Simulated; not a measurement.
# BeSe, r2SCAN: a self-consistent calculation at fixed positions

Program: an electronic-structure code (development build), plane waves with its own PAW datasets. The cell matches entry 9008837 of the Crystallography Open Database, at 1.045 times its volume per atom.

## Input

Lengths are in Å, energies in eV and positions fractional. Keys for the starting density, mixing and convergence are left out.

```yaml
crystal:
  lattice:
    - [0.0, 2.572322, 2.572322]
    - [2.572322, 0.0, 2.572322]
    - [2.572322, 2.572322, 0.0]
  atoms:
    - { symbol: Be, position: [0.0, 0.0, 0.0] }
    - { symbol: Se, position: [0.25, 0.25, 0.25] }
kpoints:
  mp_grid: { grid: [6, 6, 6], shift: [0.0, 0.0, 0.0] }
magnetization:
  spin_polarized: false
scf:
  occupations: { method: fermi_dirac }
  lower_state_search: "off"
hamiltonian:
  pseudopotentials: { kind: paw }
  xc: r2scan
basis:
  ecutwfc: 500
```

## Result

- Free energy: -5573.3361 eV per cell, -2786.6681 eV per atom (its zero depends on the PAW datasets)
- Energy extrapolated to zero smearing: -5573.3361 eV per cell
- Valence electrons: 18
- k-points at the start of the run: 16
- Spin: not polarised

Electrons near each atom are the smooth valence density's integral over a sphere (radii in Å: Be 1.31, Se 1.40). The spheres may overlap, only waves up to 11 Å⁻¹ are summed, and the values aren't ionic charges.

| Atom | Electrons |
|---|---|
| Be 1 | 2.13 |
| Se 2 | 15.30 |

Long-wave Fourier components of the smooth valence density, as its integral over the cell times exp(-iG·r), in electrons:

| h k l | d, Å | Re | Im |
|---|---|---|---|
| 0 0 1 | 2.970 | 0.52 | -10.9 |
| 0 1 0 | 2.970 | 0.52 | -10.9 |
| 1 0 0 | 2.970 | 0.52 | -10.9 |
| 1 1 1 | 2.970 | 0.52 | 10.9 |
| 0 1 1 | 2.572 | -9.47 | 0.00 |
| 1 0 1 | 2.572 | -9.47 | 0.00 |
| 1 1 0 | 2.572 | -9.47 | 0.00 |
| 0 1 -1 | 1.819 | 7.00 | 0.00 |
| 1 0 -1 | 1.819 | 7.00 | 0.00 |
| 1 1 2 | 1.819 | 7.00 | 0.00 |
| 1 2 1 | 1.819 | 7.00 | 0.00 |
| 1 -1 0 | 1.819 | 7.00 | 0.00 |
| 2 1 1 | 1.819 | 7.00 | 0.00 |
| 0 1 2 | 1.551 | -0.11 | 5.79 |

This state isn't known to be the ground state.
